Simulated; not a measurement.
# Cs2Sb2O4, r2SCAN: a self-consistent calculation at fixed positions

Program: an electronic-structure code (development build), plane waves with its own PAW datasets. The cell is strained, with displaced atoms. It was generated, and needn't be a real material.

## Input

Lengths are in Å, energies in eV and positions fractional. Keys for the starting density, mixing and convergence are left out.

```yaml
crystal:
  lattice:
    - [3.904224, 4.756222, -0.029015]
    - [3.998376, -4.834283, 0.042661]
    - [2.866127, 0.006333, -4.562794]
  atoms:
    - { symbol: Cs, position: [0.640828, 0.345702, 0.72933] }
    - { symbol: Cs, position: [0.343966, 0.635282, 0.231472] }
    - { symbol: Sb, position: [0.08297, 0.909602, 0.752014] }
    - { symbol: Sb, position: [0.912586, 0.080545, 0.227185] }
    - { symbol: O, position: [0.753392, 0.872967, 0.720184] }
    - { symbol: O, position: [0.132241, 0.231871, 0.83246] }
    - { symbol: O, position: [0.227137, 0.120277, 0.283428] }
    - { symbol: O, position: [0.864541, 0.787425, 0.197748] }
kpoints:
  mp_grid: { grid: [4, 3, 4], shift: [0.0, 0.0, 0.0] }
magnetization:
  spin_polarized: false
scf:
  occupations: { method: tetrahedron }
  lower_state_search: "off"
hamiltonian:
  pseudopotentials: { kind: paw }
  xc: r2scan
basis:
  ecutwfc: 500
```

## Result

- Free energy: -26645.7139 eV per cell, -3330.7142 eV per atom (its zero depends on the PAW datasets)
- Valence electrons: 72
- k-points at the start of the run: 26
- Spin: not polarised

Electrons near each atom are the smooth valence density's integral over a sphere (radii in Å: Cs 1.40, Sb 1.40, O 0.95). The spheres may overlap, only waves up to 11 Å⁻¹ are summed, and the values aren't ionic charges.

| Atom | Electrons |
|---|---|
| Cs 1 | 6.72 |
| Cs 2 | 6.72 |
| Sb 3 | 13.19 |
| Sb 4 | 13.84 |
| O 5 | 5.66 |
| O 6 | 5.80 |
| O 7 | 5.70 |
| O 8 | 5.83 |

Long-wave Fourier components of the smooth valence density, as the integral over the cell of the density times exp(-iG·r), in electrons:

| h k l | d, Å | Re | Im |
|---|---|---|---|
| 0 1 0 | 5.555 | 23.5 | 0.20 |
| 1 0 0 | 5.428 | 22.0 | 0.12 |
| 1 -1 0 | 4.794 | 25.5 | 0.89 |
| 0 1 1 | 4.646 | -0.32 | -1.15 |
| 1 0 1 | 4.637 | 4.12 | -1.89 |
| 0 0 1 | 4.567 | 3.94 | -0.33 |
| 1 1 1 | 3.842 | 0.00 | -0.97 |
| 1 1 0 | 3.349 | 14.2 | 1.46 |
| 1 -1 1 | 3.332 | 15.4 | 1.43 |
| 1 -1 -1 | 3.282 | -9.90 | 3.70 |
| 0 2 1 | 3.022 | -30.3 | -3.39 |
| 2 0 1 | 2.976 | 29.6 | 2.17 |
| 0 1 -1 | 2.957 | 3.18 | -0.08 |
| 1 0 -1 | 2.920 | 1.64 | 0.27 |

This state isn't known to be the ground state.
